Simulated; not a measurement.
# BiGd, r2SCAN: a self-consistent calculation at fixed positions

Program: an electronic-structure code (development build), plane waves with its own PAW datasets. The cell is a known structure type with other elements put in, then strained and with its atoms displaced. It was generated, and needn't be a real material.

## Input

Lengths are in Å, energies in eV and positions fractional. Keys for the starting density, mixing and convergence are left out.

```yaml
crystal:
  lattice:
    - [-0.042585, 3.210018, 3.291571]
    - [3.202443, -0.048741, 3.297727]
    - [3.153981, 3.167711, -0.000278]
  atoms:
    - { symbol: Bi, position: [0.013482, 0.998904, 0.022809] }
    - { symbol: Gd, position: [0.483816, 0.531612, 0.44866] }
kpoints:
  mp_grid: { grid: [5, 5, 5], shift: [0.0, 0.0, 0.5] }
magnetization:
  spin_polarized: false
scf:
  occupations: { method: fermi_dirac }
  lower_state_search: standard
hamiltonian:
  pseudopotentials: { kind: paw }
  xc: r2scan
basis:
  ecutwfc: 500
```

## Result

- Free energy: -21751.0975 eV per cell, -10875.5488 eV per atom (its zero depends on the PAW datasets)
- Energy extrapolated to zero smearing: -21751.0254 eV per cell
- Valence electrons: 33
- k-points at the start of the run: 63
- Spin: not polarised

Electrons near each atom are the smooth valence density's integral over a sphere (radii in Å: Bi 1.40, Gd 1.40). The spheres may overlap, only waves up to 11 Å⁻¹ are summed, and the values aren't ionic charges.

| Atom | Electrons |
|---|---|
| Bi 1 | 13.07 |
| Gd 2 | 15.78 |

Long-wave Fourier components of the smooth valence density, as its integral over the cell times exp(-iG·r), in electrons:

| h k l | d, Å | Re | Im |
|---|---|---|---|
| 0 1 0 | 3.776 | -2.27 | 2.52 |
| 1 0 0 | 3.767 | -2.49 | -2.10 |
| 0 0 1 | 3.699 | -1.98 | -5.28 |
| 1 1 1 | 3.699 | -2.44 | -4.88 |
| 1 1 0 | 3.295 | 20.0 | -1.77 |
| 1 0 1 | 3.212 | 18.4 | 2.62 |
| 0 1 1 | 3.199 | 19.3 | 0.21 |
| 0 1 -1 | 2.302 | 12.4 | -3.20 |
| 1 -1 0 | 2.299 | 13.1 | 1.89 |
| 2 1 1 | 2.298 | 12.9 | 0.94 |
| 1 2 1 | 2.297 | 13.4 | -0.95 |
| 1 0 -1 | 2.293 | 13.3 | -1.45 |
| 1 1 2 | 2.235 | 11.5 | 2.19 |
| 1 2 0 | 1.984 | -2.11 | 1.65 |

This state isn't known to be the ground state.
